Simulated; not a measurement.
# C6Sc2Al6, BLYP: a self-consistent calculation at fixed positions

Program: an electronic-structure code (development build), plane waves with its own PAW datasets. The cell matches entry 1541065 of the Crystallography Open Database, at 0.966 times its volume per atom.

## Input

Lengths are in Å, energies in eV and positions fractional. Keys for the starting density, mixing and convergence are left out.

```yaml
crystal:
  lattice:
    - [3.31700713, 0.0, 0.0]
    - [-1.65850357, 2.87261716, 0.0]
    - [0.0, 0.0, 16.58602434]
  atoms:
    - { symbol: C, position: [0.3333, 0.6667, 0.25] }
    - { symbol: C, position: [0.6666, 0.3333, 0.75] }
    - { symbol: C, position: [0.3333, 0.6667, 0.5876] }
    - { symbol: C, position: [0.6666, 0.3333, 0.0876] }
    - { symbol: C, position: [0.3333, 0.6667, 0.9124] }
    - { symbol: C, position: [0.6667, 0.3334, 0.4124] }
    - { symbol: Sc, position: [0.0, 0.0, 0.0] }
    - { symbol: Sc, position: [0.0, 0.0, 0.5] }
    - { symbol: Al, position: [0.3333, 0.6667, 0.1293] }
    - { symbol: Al, position: [0.6666, 0.3333, 0.6293] }
    - { symbol: Al, position: [0.3333, 0.6667, 0.3707] }
    - { symbol: Al, position: [0.6667, 0.3334, 0.8707] }
    - { symbol: Al, position: [0.3333, 0.6667, 0.75] }
    - { symbol: Al, position: [0.6666, 0.3333, 0.25] }
kpoints:
  mp_grid: { grid: [6, 6, 1], shift: [0.0, 0.0, 0.5] }
magnetization:
  spin_polarized: false
scf:
  occupations: { method: gaussian, width: 0.0584 }
  lower_state_search: "off"
hamiltonian:
  pseudopotentials: { kind: paw }
  xc: blyp
basis:
  ecutwfc: 420
```

## Result

- Free energy: -9043.8200 eV per cell, -645.9871 eV per atom (its zero depends on the PAW datasets)
- Energy extrapolated to zero smearing: -9043.8200 eV per cell
- Valence electrons: 64
- k-points at the start of the run: 20
- Spin: not polarised

Electrons near each atom are the smooth valence density's integral over a sphere (radii in Å: C 1.06, Sc 1.40, Al 1.40). The spheres may overlap, only waves up to 11 Å⁻¹ are summed, and the values aren't ionic charges.

| Atom | Electrons |
|---|---|
| C 1 | 4.27 |
| C 2 | 4.27 |
| C 3 | 3.97 |
| C 4 | 3.97 |
| C 5 | 3.97 |
| C 6 | 3.97 |
| Sc 7 | 9.83 |
| Sc 8 | 9.83 |
| Al 9 | 2.99 |
| Al 10 | 2.99 |
| Al 11 | 2.99 |
| Al 12 | 2.99 |
| Al 13 | 3.12 |
| Al 14 | 3.12 |

Long-wave Fourier components of the smooth valence density, as its integral over the cell times exp(-iG·r), in electrons:

| h k l | d, Å | Re | Im |
|---|---|---|---|
| 0 0 2 | 8.293 | 14.0 | 0.00 |
| 0 0 4 | 4.146 | 12.4 | 0.00 |
| 0 1 0 | 2.873 | 3.48 | 0.00 |
| 1 -1 0 | 2.873 | 3.48 | 0.00 |
| 1 0 0 | 2.873 | 3.48 | 0.00 |
| 0 1 1 | 2.830 | 0.27 | 0.00 |
| 0 1 -1 | 2.830 | -0.27 | 0.00 |
| 1 -1 1 | 2.830 | 0.27 | 0.00 |
| 1 -1 -1 | 2.830 | -0.27 | 0.00 |
| 1 0 1 | 2.830 | -0.27 | 0.00 |
| 1 0 -1 | 2.830 | 0.27 | 0.00 |
| 0 0 6 | 2.764 | -2.83 | 0.00 |
| 0 1 2 | 2.714 | 12.3 | 0.00 |
| 0 1 -2 | 2.714 | 12.3 | 0.00 |

This state isn't known to be the ground state.
